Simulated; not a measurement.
# Sr2Cu3S2O2, PBE: a self-consistent calculation at fixed positions

Program: an electronic-structure code (development build), plane waves with its own PAW datasets. The cell is strained, with displaced atoms. It was generated, and needn't be a real material.

## Input

Lengths are in Å, energies in eV and positions fractional. Keys for the starting density, mixing and convergence are left out.

```yaml
crystal:
  lattice:
    - [-0.050106, 3.865977, 0.021424]
    - [3.787703, -0.050106, -0.051736]
    - [1.989016, 1.858154, -8.927507]
  atoms:
    - { symbol: Sr, position: [0.587865, 0.596993, 0.812077] }
    - { symbol: Sr, position: [0.419086, 0.408662, 0.187536] }
    - { symbol: Cu, position: [0.011295, 0.988608, 0.999987] }
    - { symbol: S, position: [0.181921, 0.187926, 0.660813] }
    - { symbol: S, position: [0.826189, 0.841182, 0.345606] }
    - { symbol: Cu, position: [0.258694, 0.750766, 0.50546] }
    - { symbol: Cu, position: [0.749427, 0.237981, 0.504959] }
    - { symbol: O, position: [0.999927, 0.511483, 0.005876] }
    - { symbol: O, position: [0.499117, 0.994778, 0.004973] }
kpoints:
  mp_grid: { grid: [5, 5, 2], shift: [0.5, 0.0, 0.0] }
magnetization:
  spin_polarized: false
scf:
  occupations: { method: fermi_dirac }
  lower_state_search: "off"
hamiltonian:
  pseudopotentials: { kind: paw }
  xc: pbe
basis:
  ecutwfc: 420
```

## Result

- Free energy: -29909.4103 eV per cell, -3323.2678 eV per atom (its zero depends on the PAW datasets)
- Energy extrapolated to zero smearing: -29909.3941 eV per cell
- Valence electrons: 101
- k-points at the start of the run: 26
- Spin: not polarised

Electrons near each atom are the smooth valence density's integral over a sphere (radii in Å: Sr 1.40, Cu 1.40, S 1.32, O 0.95). The spheres may overlap, only waves up to 11 Å⁻¹ are summed, and the values aren't ionic charges.

| Atom | Electrons |
|---|---|
| Sr 1 | 8.17 |
| Sr 2 | 8.16 |
| Cu 3 | 19.50 |
| S 4 | 5.55 |
| S 5 | 5.52 |
| Cu 6 | 18.84 |
| Cu 7 | 18.83 |
| O 8 | 5.73 |
| O 9 | 5.71 |

Long-wave Fourier components of the smooth valence density, as its integral over the cell times exp(-iG·r), in electrons:

| h k l | d, Å | Re | Im |
|---|---|---|---|
| 0 0 1 | 8.909 | -5.83 | 0.92 |
| 0 0 2 | 4.455 | 47.6 | -2.80 |
| 1 0 0 | 3.785 | 7.78 | -0.98 |
| 1 0 1 | 3.769 | 11.0 | -1.20 |
| 0 1 1 | 3.724 | 8.11 | 1.45 |
| 0 1 0 | 3.683 | 10.6 | 1.56 |
| 1 0 -1 | 3.255 | 11.2 | -1.07 |
| 0 1 2 | 3.232 | 12.3 | 2.36 |
| 1 0 2 | 3.224 | 10.5 | -0.68 |
| 0 1 -1 | 3.154 | 9.84 | 1.80 |
| 0 0 3 | 2.970 | -8.88 | 1.60 |
| 1 -1 0 | 2.740 | -9.85 | -0.19 |
| 1 1 1 | 2.670 | -9.92 | 0.16 |
| 1 -1 -1 | 2.639 | 33.8 | -3.41 |

This state isn't known to be the ground state.
